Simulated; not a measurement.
# K2Cr4O8, PBE +U: a self-consistent calculation at fixed positions

Program: an electronic-structure code (development build), plane waves with its own PAW datasets. The cell is a known structure type with other elements put in, at an estimated volume. It was generated, and needn't be a real material.

## Input

Lengths are in Å, energies in eV and positions fractional. Keys for the starting density, mixing and convergence are left out.

```yaml
crystal:
  lattice:
    - [0.0, 4.65872616, 4.65872616]
    - [4.65872616, 0.0, 4.65872616]
    - [4.65872616, 4.65872616, 0.0]
  atoms:
    - { symbol: K, position: [0.125, 0.125, 0.125] }
    - { symbol: K, position: [0.875, 0.875, 0.875] }
    - { symbol: Cr, position: [0.5, 0.5, 0.5] }
    - { symbol: Cr, position: [0.0, 0.5, 0.5] }
    - { symbol: Cr, position: [0.5, 0.5, 0.0] }
    - { symbol: Cr, position: [0.5, 0.0, 0.5] }
    - { symbol: O, position: [0.261, 0.261, 0.261] }
    - { symbol: O, position: [0.283, 0.739, 0.739] }
    - { symbol: O, position: [0.261, 0.261, 0.717] }
    - { symbol: O, position: [0.739, 0.283, 0.739] }
    - { symbol: O, position: [0.717, 0.261, 0.261] }
    - { symbol: O, position: [0.739, 0.739, 0.739] }
    - { symbol: O, position: [0.261, 0.717, 0.261] }
    - { symbol: O, position: [0.739, 0.739, 0.283] }
kpoints:
  mp_grid: { grid: [4, 4, 4], shift: [0.0, 0.0, 0.0] }
magnetization:
  spin_polarized: true
scf:
  occupations: { method: fermi_dirac }
hamiltonian:
  pseudopotentials: { kind: paw }
  xc: pbe
  hubbard:
    projectors: all-electron-ortho-atomic
    sites: [{ species: Cr, l: d, u: 7.0, j: 0.46 }]
basis:
  ecutwfc: 420
```

## Result

- Free energy: -21109.2023 eV per cell, -1507.8002 eV per atom (its zero depends on the PAW datasets)
- Energy extrapolated to zero smearing: -21109.0586 eV per cell
- Valence electrons: 122
- k-points at the start of the run: 8
- Spin: collinear
- Total spin moment of the cell: about 10.0 μB

Electrons near each atom are the smooth valence density's integral over a sphere (radii in Å: K 1.40, Cr 1.40, O 0.95). The spheres may overlap, only waves up to 11 Å⁻¹ are summed, and the values aren't ionic charges. The spin moments are the program's own, from other spheres that don't overlap.

| Atom | Electrons | Spin moment, μB |
|---|---|---|
| K 1 | 8.27 | -0.06 |
| K 2 | 8.27 | -0.06 |
| Cr 3 | 12.84 | 3.00 |
| Cr 4 | 12.84 | 3.00 |
| Cr 5 | 12.84 | 3.00 |
| Cr 6 | 12.84 | 3.00 |
| O 7 | 5.53 | -0.47 |
| O 8 | 5.53 | -0.47 |
| O 9 | 5.53 | -0.47 |
| O 10 | 5.53 | -0.47 |
| O 11 | 5.53 | -0.47 |
| O 12 | 5.53 | -0.47 |
| O 13 | 5.53 | -0.47 |
| O 14 | 5.53 | -0.47 |

Long-wave Fourier components of the smooth valence density, as its integral over the cell times exp(-iG·r), in electrons:

| h k l | d, Å | Re | Im |
|---|---|---|---|
| 0 0 1 | 5.379 | -18.0 | 0.00 |
| 0 1 0 | 5.379 | -18.0 | 0.00 |
| 1 0 0 | 5.379 | -18.0 | 0.00 |
| 1 1 1 | 5.379 | 18.0 | 0.00 |
| 0 1 -1 | 3.294 | 11.8 | 0.00 |
| 1 0 -1 | 3.294 | 11.8 | 0.00 |
| 1 1 2 | 3.294 | -11.8 | 0.00 |
| 1 -1 0 | 3.294 | 11.8 | 0.00 |
| 1 2 1 | 3.294 | -11.8 | 0.00 |
| 2 1 1 | 3.294 | -11.8 | 0.00 |
| 0 1 2 | 2.809 | -23.2 | 0.00 |
| 0 2 1 | 2.809 | -23.2 | 0.00 |
| 1 0 2 | 2.809 | -23.2 | 0.00 |
| 1 1 -1 | 2.809 | 23.2 | 0.00 |

This state isn't known to be the ground state.
